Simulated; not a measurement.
# Ba2Na2O6B2, PBE: a self-consistent calculation at fixed positions

Program: an electronic-structure code (development build), plane waves with its own PAW datasets. The cell is a slab in vacuum. It was generated, and needn't be a real material.

## Input

Lengths are in Å, energies in eV and positions fractional. Keys for the starting density, mixing and convergence are left out.

```yaml
crystal:
  lattice:
    - [5.567515, 0.0, 0.0]
    - [0.788002, -6.200953, 0.0]
    - [0.0, 0.0, 20.94944581]
  atoms:
    - { symbol: Ba, position: [0.058836, 0.290305, 0.55666392] }
    - { symbol: Ba, position: [0.530094, 0.763907, 0.48162507] }
    - { symbol: Na, position: [0.014519, 0.998368, 0.40573866] }
    - { symbol: Na, position: [0.047858, 0.506383, 0.40807647] }
    - { symbol: O, position: [0.230222, 0.870612, 0.59426134] }
    - { symbol: O, position: [0.344124, 0.193685, 0.45345805] }
    - { symbol: O, position: [0.054404, 0.759, 0.49777241] }
    - { symbol: O, position: [0.737779, 0.288228, 0.4507244] }
    - { symbol: O, position: [0.526726, 0.335421, 0.54853049] }
    - { symbol: O, position: [0.842126, 0.755199, 0.59412784] }
    - { symbol: B, position: [0.03019, 0.771206, 0.55175856] }
    - { symbol: B, position: [0.552173, 0.283855, 0.48000056] }
kpoints:
  mp_grid: { grid: [3, 3, 1], shift: [0.0, 0.0, 0.0] }
magnetization:
  spin_polarized: false
scf:
  occupations: { method: gaussian, width: 0.0806 }
  lower_state_search: "off"
hamiltonian:
  pseudopotentials: { kind: paw }
  xc: pbe
efield:
  axis: 3
  dipole_correction: true
basis:
  ecutwfc: 420
```

## Result

- Free energy: -18594.0468 eV per cell, -1549.5039 eV per atom (its zero depends on the PAW datasets)
- Energy extrapolated to zero smearing: -18594.0341 eV per cell
- Valence electrons: 80
- k-points at the start of the run: 5
- Spin: not polarised

Electrons near each atom are the smooth valence density's integral over a sphere (radii in Å: Ba 1.40, Na 1.40, O 0.95, B 1.15). The spheres may overlap, only waves up to 11 Å⁻¹ are summed, and the values aren't ionic charges.

| Atom | Electrons |
|---|---|
| Ba 1 | 7.35 |
| Ba 2 | 7.35 |
| Na 3 | 8.25 |
| Na 4 | 8.25 |
| O 5 | 5.52 |
| O 6 | 5.75 |
| O 7 | 6.10 |
| O 8 | 6.00 |
| O 9 | 5.70 |
| O 10 | 5.68 |
| B 11 | 5.96 |
| B 12 | 5.63 |

Long-wave Fourier components of the smooth valence density, as its integral over the cell times exp(-iG·r), in electrons:

| h k l | d, Å | Re | Im |
|---|---|---|---|
| 0 0 1 | 20.949 | -72.3 | -1.97 |
| 0 0 2 | 10.475 | 52.0 | 3.42 |
| 0 0 3 | 6.983 | -25.9 | -4.23 |
| 0 1 0 | 6.201 | 0.81 | 0.37 |
| 0 1 1 | 5.946 | -5.15 | 1.12 |
| 0 1 -1 | 5.946 | 4.67 | -0.17 |
| 1 0 0 | 5.523 | 14.8 | -4.82 |
| 1 0 1 | 5.341 | -11.5 | 0.87 |
| 1 0 -1 | 5.341 | -11.6 | 7.34 |
| 0 1 2 | 5.336 | 6.90 | -3.16 |
| 0 1 -2 | 5.336 | -9.23 | -1.65 |
| 0 0 4 | 5.237 | 2.00 | 4.42 |
| 1 0 2 | 4.886 | 3.04 | 2.67 |
| 1 0 -2 | 4.886 | 3.52 | -7.14 |

This state isn't known to be the ground state.
